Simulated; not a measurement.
# Sn2Co4, PBE: a self-consistent calculation at fixed positions

Program: an electronic-structure code (development build), plane waves with its own PAW datasets. The cell is strained, with displaced atoms. It was generated, and needn't be a real material.

## Input

Lengths are in Å, energies in eV and positions fractional. Keys for the starting density, mixing and convergence are left out.

```yaml
crystal:
  lattice:
    - [4.210688, 0.01638, -0.008785]
    - [-2.091159, 3.605669, 0.030569]
    - [-0.011075, 0.038104, 5.311616]
  atoms:
    - { symbol: Sn, position: [0.319467, 0.66154, 0.265651] }
    - { symbol: Sn, position: [0.72993, 0.341092, 0.744036] }
    - { symbol: Co, position: [0.338449, 0.66236, 0.728415] }
    - { symbol: Co, position: [0.692723, 0.323067, 0.250477] }
    - { symbol: Co, position: [0.002689, 0.957436, 0.992764] }
    - { symbol: Co, position: [0.034444, 0.99075, 0.516117] }
kpoints:
  mp_grid: { grid: [5, 5, 4], shift: [0.5, 0.0, 0.0] }
magnetization:
  spin_polarized: false
scf:
  occupations: { method: fermi_dirac }
  lower_state_search: "off"
hamiltonian:
  pseudopotentials: { kind: paw }
  xc: pbe
basis:
  ecutwfc: 420
```

## Result

- Free energy: -32551.1477 eV per cell, -5425.1913 eV per atom (its zero depends on the PAW datasets)
- Energy extrapolated to zero smearing: -32551.0033 eV per cell
- Valence electrons: 96
- k-points at the start of the run: 51
- Spin: not polarised

Electrons near each atom are the smooth valence density's integral over a sphere (radii in Å: Sn 1.40, Co 1.39). The spheres may overlap, only waves up to 11 Å⁻¹ are summed, and the values aren't ionic charges.

| Atom | Electrons |
|---|---|
| Sn 1 | 12.72 |
| Sn 2 | 12.79 |
| Co 3 | 17.17 |
| Co 4 | 17.04 |
| Co 5 | 16.68 |
| Co 6 | 16.81 |

Long-wave Fourier components of the smooth valence density, as its integral over the cell times exp(-iG·r), in electrons:

| h k l | d, Å | Re | Im |
|---|---|---|---|
| 0 0 1 | 5.311 | -3.62 | 2.15 |
| 1 0 0 | 3.651 | 9.94 | -1.20 |
| 1 -1 0 | 3.626 | -1.56 | -3.51 |
| 0 1 0 | 3.614 | 3.59 | 3.92 |
| 1 0 1 | 3.014 | 9.00 | 6.46 |
| 1 -1 -1 | 3.010 | 9.39 | -5.14 |
| 0 1 1 | 3.008 | -7.39 | 1.51 |
| 1 0 -1 | 3.003 | -5.72 | 2.27 |
| 1 -1 1 | 2.979 | -6.42 | 0.88 |
| 0 1 -1 | 2.968 | 9.64 | 0.01 |
| 0 0 2 | 2.656 | -14.4 | -3.54 |
| 0 1 2 | 2.155 | 36.4 | 3.97 |
| 1 -1 -2 | 2.154 | 37.2 | -7.75 |
| 1 0 2 | 2.151 | 30.2 | -4.15 |

This state isn't known to be the ground state.
